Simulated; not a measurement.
# Ge4S2Pb3, a composed functional: a self-consistent calculation at fixed positions

Program: an electronic-structure code (development build), plane waves with its own PAW datasets. The cell is a known structure type with other elements put in, at an estimated volume. It was generated, and needn't be a real material.

## Input

Lengths are in Å, energies in eV and positions fractional. Keys for the starting density, mixing and convergence are left out.

```yaml
crystal:
  lattice:
    - [0.0, 4.212115, 0.0]
    - [4.212115, 0.0, 0.0]
    - [2.106057, 2.106057, -10.317551]
  atoms:
    - { symbol: Ge, position: [0.9201, 0.4201, 0.1598] }
    - { symbol: Ge, position: [0.4201, 0.9201, 0.1598] }
    - { symbol: Ge, position: [0.0799, 0.5799, 0.8402] }
    - { symbol: Ge, position: [0.5799, 0.0799, 0.8402] }
    - { symbol: S, position: [0.1913, 0.1913, 0.6174] }
    - { symbol: S, position: [0.8087, 0.8087, 0.3826] }
    - { symbol: Pb, position: [0.0, 0.0, 0.0] }
    - { symbol: Pb, position: [0.34054, 0.34054, 0.31892] }
    - { symbol: Pb, position: [0.65946, 0.65946, 0.68108] }
kpoints:
  mp_grid: { grid: [4, 4, 2], shift: [0.0, 0.0, 0.0] }
magnetization:
  spin_polarized: false
scf:
  occupations: { method: fermi_dirac, width: 0.1183 }
  lower_state_search: "off"
hamiltonian:
  pseudopotentials: { kind: paw }
  xc: { exchange: b88, correlation: lyp }
basis:
  ecutwfc: 420
```

## Result

- Free energy: -54829.6656 eV per cell, -6092.1851 eV per atom (its zero depends on the PAW datasets)
- Energy extrapolated to zero smearing: -54829.5821 eV per cell
- Valence electrons: 110
- k-points at the start of the run: 14
- Spin: not polarised

Electrons near each atom are the smooth valence density's integral over a sphere (radii in Å: Ge 1.40, S 1.32, Pb 1.40). The spheres may overlap, only waves up to 11 Å⁻¹ are summed, and the values aren't ionic charges.

| Atom | Electrons |
|---|---|
| Ge 1 | 13.09 |
| Ge 2 | 13.09 |
| Ge 3 | 13.09 |
| Ge 4 | 13.09 |
| S 5 | 5.20 |
| S 6 | 5.20 |
| Pb 7 | 12.57 |
| Pb 8 | 12.20 |
| Pb 9 | 12.20 |

Long-wave Fourier components of the smooth valence density, as its integral over the cell times exp(-iG·r), in electrons:

| h k l | d, Å | Re | Im |
|---|---|---|---|
| 0 0 1 | 10.318 | 22.6 | 0.00 |
| 0 0 2 | 5.159 | -22.7 | 0.00 |
| 0 1 0 | 4.127 | 2.12 | 0.00 |
| 0 1 1 | 4.127 | 2.12 | 0.00 |
| 1 0 0 | 4.127 | 2.12 | 0.00 |
| 1 0 1 | 4.127 | 2.12 | 0.00 |
| 0 1 2 | 3.592 | 20.1 | 0.00 |
| 0 1 -1 | 3.592 | 20.1 | 0.00 |
| 1 0 2 | 3.592 | 20.1 | 0.00 |
| 1 0 -1 | 3.592 | 20.1 | 0.00 |
| 0 0 3 | 3.439 | -12.5 | 0.00 |
| 1 1 1 | 2.978 | -11.0 | 0.00 |
| 1 -1 0 | 2.978 | -11.0 | 0.00 |
| 0 1 3 | 2.948 | 8.14 | 0.00 |

This state isn't known to be the ground state.
